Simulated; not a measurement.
# Pt2Ru2As2S4, a composed functional: a self-consistent calculation at fixed positions

Program: an electronic-structure code (development build), plane waves with its own PAW datasets. The cell is a known structure type with other elements put in, then strained and with its atoms displaced. It was generated, and needn't be a real material.

## Input

Lengths are in Å, energies in eV and positions fractional. Keys for the starting density, mixing and convergence are left out.

```yaml
crystal:
  lattice:
    - [3.803189, 0.080491, 0.008092]
    - [1.731482, -7.618285, 0.000633]
    - [-0.012607, -0.002516, -5.834024]
  atoms:
    - { symbol: Pt, position: [0.235961, 0.637397, 0.753671] }
    - { symbol: Pt, position: [0.879555, 0.360243, 0.245277] }
    - { symbol: Ru, position: [0.512574, 0.090262, 0.749514] }
    - { symbol: Ru, position: [0.60542, 0.907495, 0.250202] }
    - { symbol: As, position: [0.279789, 0.540482, 0.129892] }
    - { symbol: As, position: [0.814351, 0.464102, 0.628757] }
    - { symbol: S, position: [0.470021, 0.167724, 0.348691] }
    - { symbol: S, position: [0.640397, 0.833638, 0.848208] }
    - { symbol: S, position: [0.1532, 0.766371, 0.352559] }
    - { symbol: S, position: [0.933173, 0.230871, 0.852579] }
kpoints:
  mp_grid: { grid: [5, 3, 3], shift: [0.0, 0.5, 0.5] }
magnetization:
  spin_polarized: false
scf:
  occupations: { method: fermi_dirac }
  lower_state_search: "off"
hamiltonian:
  pseudopotentials: { kind: paw }
  xc:
    exchange: { pbe: { weight: 1.0, kappa: 0.824, mu: 0.1527 } }
    correlation: pbesol
basis:
  ecutwfc: 420
```

## Result

- Free energy: -49765.8674 eV per cell, -4976.5867 eV per atom (its zero depends on the PAW datasets)
- Energy extrapolated to zero smearing: -49765.8078 eV per cell
- Valence electrons: 122
- k-points at the start of the run: 23
- Spin: not polarised

Electrons near each atom are the smooth valence density's integral over a sphere (radii in Å: Pt 1.40, Ru 1.40, As 1.40, S 1.32). The spheres may overlap, only waves up to 11 Å⁻¹ are summed, and the values aren't ionic charges.

| Atom | Electrons |
|---|---|
| Pt 1 | 17.32 |
| Pt 2 | 17.29 |
| Ru 3 | 15.62 |
| Ru 4 | 15.57 |
| As 5 | 14.62 |
| As 6 | 14.52 |
| S 7 | 5.75 |
| S 8 | 5.80 |
| S 9 | 5.74 |
| S 10 | 5.72 |

Long-wave Fourier components of the smooth valence density, as its integral over the cell times exp(-iG·r), in electrons:

| h k l | d, Å | Re | Im |
|---|---|---|---|
| 0 1 0 | 7.653 | -17.2 | 0.39 |
| 0 0 1 | 5.834 | 0.69 | -0.06 |
| 0 1 1 | 4.641 | -3.44 | 3.23 |
| 0 1 -1 | 4.638 | 2.71 | 3.19 |
| 0 2 0 | 3.827 | 15.1 | -0.60 |
| 1 0 0 | 3.726 | -8.03 | 3.83 |
| 1 1 0 | 3.652 | -8.60 | 3.99 |
| 0 2 1 | 3.201 | 30.9 | -3.67 |
| 0 2 -1 | 3.199 | -31.6 | -5.28 |
| 1 0 -1 | 3.147 | -7.98 | -6.53 |
| 1 0 1 | 3.134 | 2.57 | -13.4 |
| 1 -1 0 | 3.113 | -41.7 | 15.4 |
| 1 1 -1 | 3.101 | 8.78 | 6.44 |
| 1 1 1 | 3.090 | -2.00 | 12.5 |

This state isn't known to be the ground state.
